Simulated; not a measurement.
# S4TaTl3, r2SCAN: a self-consistent calculation at fixed positions

Program: an electronic-structure code (development build), plane waves with its own PAW datasets. The cell is a crystal's, with a point defect. It was generated, and needn't be a real material.

## Input

Lengths are in Å, energies in eV and positions fractional. Keys for the starting density, mixing and convergence are left out.

```yaml
crystal:
  lattice:
    - [-3.809198, 3.883026, 3.797964]
    - [3.631511, -3.933306, 3.670558]
    - [3.931607, 4.055715, -3.848245]
  atoms:
    - { symbol: S, position: [0.34323, 0.415985, 0.370335] }
    - { symbol: Ta, position: [0.644105, 0.029888, 0.019381] }
    - { symbol: S, position: [0.009733, 0.977155, 0.620588] }
    - { symbol: S, position: [0.993182, 0.613015, 0.003203] }
    - { symbol: Tl, position: [0.949773, 0.447587, 0.391584] }
    - { symbol: Tl, position: [0.516928, 0.997233, 0.448651] }
    - { symbol: Tl, position: [0.453135, 0.476878, 0.958876] }
    - { symbol: S, position: [0.022899, 0.958051, 0.98439] }
kpoints:
  mp_grid: { grid: [4, 4, 3], shift: [0.0, 0.5, 0.0] }
magnetization:
  spin_polarized: false
scf:
  occupations: { method: fermi_dirac }
  lower_state_search: "off"
hamiltonian:
  pseudopotentials: { kind: paw }
  xc: r2scan
basis:
  ecutwfc: 500
```

## Result

- Free energy: -47937.5136 eV per cell, -5992.1892 eV per atom (its zero depends on the PAW datasets)
- Energy extrapolated to zero smearing: -47937.3784 eV per cell
- Valence electrons: 76
- k-points at the start of the run: 24
- Spin: not polarised

Electrons near each atom are the smooth valence density's integral over a sphere (radii in Å: S 1.32, Ta 1.40, Tl 1.40). The spheres may overlap, only waves up to 11 Å⁻¹ are summed, and the values aren't ionic charges.

| Atom | Electrons |
|---|---|
| S 1 | 5.08 |
| Ta 2 | 10.90 |
| S 3 | 5.07 |
| S 4 | 5.16 |
| Tl 5 | 11.37 |
| Tl 6 | 11.15 |
| Tl 7 | 11.16 |
| S 8 | 5.12 |

Long-wave Fourier components of the smooth valence density, as the integral over the cell of the density times exp(-iG·r), in electrons:

| h k l | d, Å | Re | Im |
|---|---|---|---|
| 0 0 1 | 5.558 | 4.76 | -8.44 |
| 0 1 -1 | 5.469 | 2.03 | -1.18 |
| 1 0 -1 | 5.438 | -7.67 | 3.17 |
| 1 0 0 | 5.404 | -5.43 | 4.74 |
| 1 -1 0 | 5.388 | -8.40 | 5.76 |
| 0 1 0 | 5.188 | 1.56 | -4.03 |
| 1 -1 1 | 3.968 | 15.4 | 12.9 |
| 1 -1 -1 | 3.777 | 9.83 | -10.3 |
| 1 1 -1 | 3.731 | 15.4 | 1.86 |
| 0 1 -2 | 3.254 | 1.16 | 13.0 |
| 1 0 -2 | 3.192 | -11.0 | 8.37 |
| 1 0 1 | 3.172 | -3.49 | 2.33 |
| 1 1 -2 | 3.161 | -4.91 | 18.2 |
| 2 -1 0 | 3.159 | -4.09 | -20.9 |

This state isn't known to be the ground state.
